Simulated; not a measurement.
# BaF8B2Tl3Sr, PBE: a self-consistent calculation at fixed positions

Program: an electronic-structure code (development build), plane waves with its own PAW datasets. The cell is a stack of two films. It was generated, and needn't be a real material.

## Input

Lengths are in Å, energies in eV and positions fractional. Keys for the starting density, mixing and convergence are left out.

```yaml
crystal:
  lattice:
    - [4.968886, -0.114074, -0.102209]
    - [0.111129, -4.849201, 0.042881]
    - [-0.238671, -0.102786, 11.179651]
  atoms:
    - { symbol: Ba, position: [0.371334, 0.043134, 0.190486] }
    - { symbol: F, position: [0.843213, 0.194235, 0.305771] }
    - { symbol: F, position: [0.86454, 0.866469, 0.107984] }
    - { symbol: F, position: [0.850517, 0.461092, 0.488061] }
    - { symbol: F, position: [0.336822, 0.146041, 0.441511] }
    - { symbol: F, position: [0.615243, 0.623993, 0.328129] }
    - { symbol: F, position: [0.606292, 0.474091, 0.099191] }
    - { symbol: F, position: [0.074602, 0.500553, 0.091503] }
    - { symbol: F, position: [0.12659, 0.645198, 0.32617] }
    - { symbol: B, position: [0.856545, 0.494755, 0.359324] }
    - { symbol: B, position: [0.85025, 0.626078, 0.041015] }
    - { symbol: Tl, position: [0.66374, 0.456337, 0.900332] }
    - { symbol: Tl, position: [0.647596, 0.912472, 0.67838] }
    - { symbol: Tl, position: [0.127743, 0.404917, 0.683002] }
    - { symbol: Sr, position: [0.17043, 0.942805, 0.889816] }
kpoints:
  mp_grid: { grid: [4, 4, 2], shift: [0.5, 0.0, 0.5] }
magnetization:
  spin_polarized: false
scf:
  occupations: { method: fermi_dirac }
  lower_state_search: "off"
hamiltonian:
  pseudopotentials: { kind: paw }
  xc: pbe
basis:
  ecutwfc: 420
```

## Result

- Free energy: -50610.5459 eV per cell, -3374.0364 eV per atom (its zero depends on the PAW datasets)
- Energy extrapolated to zero smearing: -50610.4937 eV per cell
- Valence electrons: 121
- k-points at the start of the run: 16
- Spin: not polarised

Electrons near each atom are the smooth valence density's integral over a sphere (radii in Å: Ba 1.40, F 0.96, B 1.15, Tl 1.40, Sr 1.40). The spheres may overlap, only waves up to 11 Å⁻¹ are summed, and the values aren't ionic charges.

| Atom | Electrons |
|---|---|
| Ba 1 | 7.31 |
| F 2 | 6.73 |
| F 3 | 6.85 |
| F 4 | 6.79 |
| F 5 | 6.60 |
| F 6 | 6.85 |
| F 7 | 6.78 |
| F 8 | 6.89 |
| F 9 | 6.70 |
| B 10 | 4.72 |
| B 11 | 5.18 |
| Tl 12 | 11.63 |
| Tl 13 | 11.18 |
| Tl 14 | 11.20 |
| Sr 15 | 8.08 |

Long-wave Fourier components of the smooth valence density, as its integral over the cell times exp(-iG·r), in electrons:

| h k l | d, Å | Re | Im |
|---|---|---|---|
| 0 0 1 | 11.171 | 5.35 | -9.58 |
| 0 0 2 | 5.585 | -7.24 | 0.13 |
| 1 0 0 | 4.962 | 5.68 | 12.3 |
| 0 1 0 | 4.845 | -17.0 | -0.48 |
| 1 0 -1 | 4.608 | -3.10 | 5.98 |
| 0 1 1 | 4.477 | -0.26 | 11.3 |
| 1 0 1 | 4.465 | 2.08 | 1.48 |
| 0 1 -1 | 4.413 | -5.19 | 3.26 |
| 1 0 -2 | 3.790 | 0.50 | 6.30 |
| 0 0 3 | 3.724 | 12.0 | -10.5 |
| 0 1 2 | 3.696 | -5.92 | -6.42 |
| 1 0 2 | 3.634 | 2.71 | -0.33 |
| 0 1 -2 | 3.625 | -11.8 | 0.10 |
| 1 1 0 | 3.550 | -13.4 | -9.80 |

This state isn't known to be the ground state.
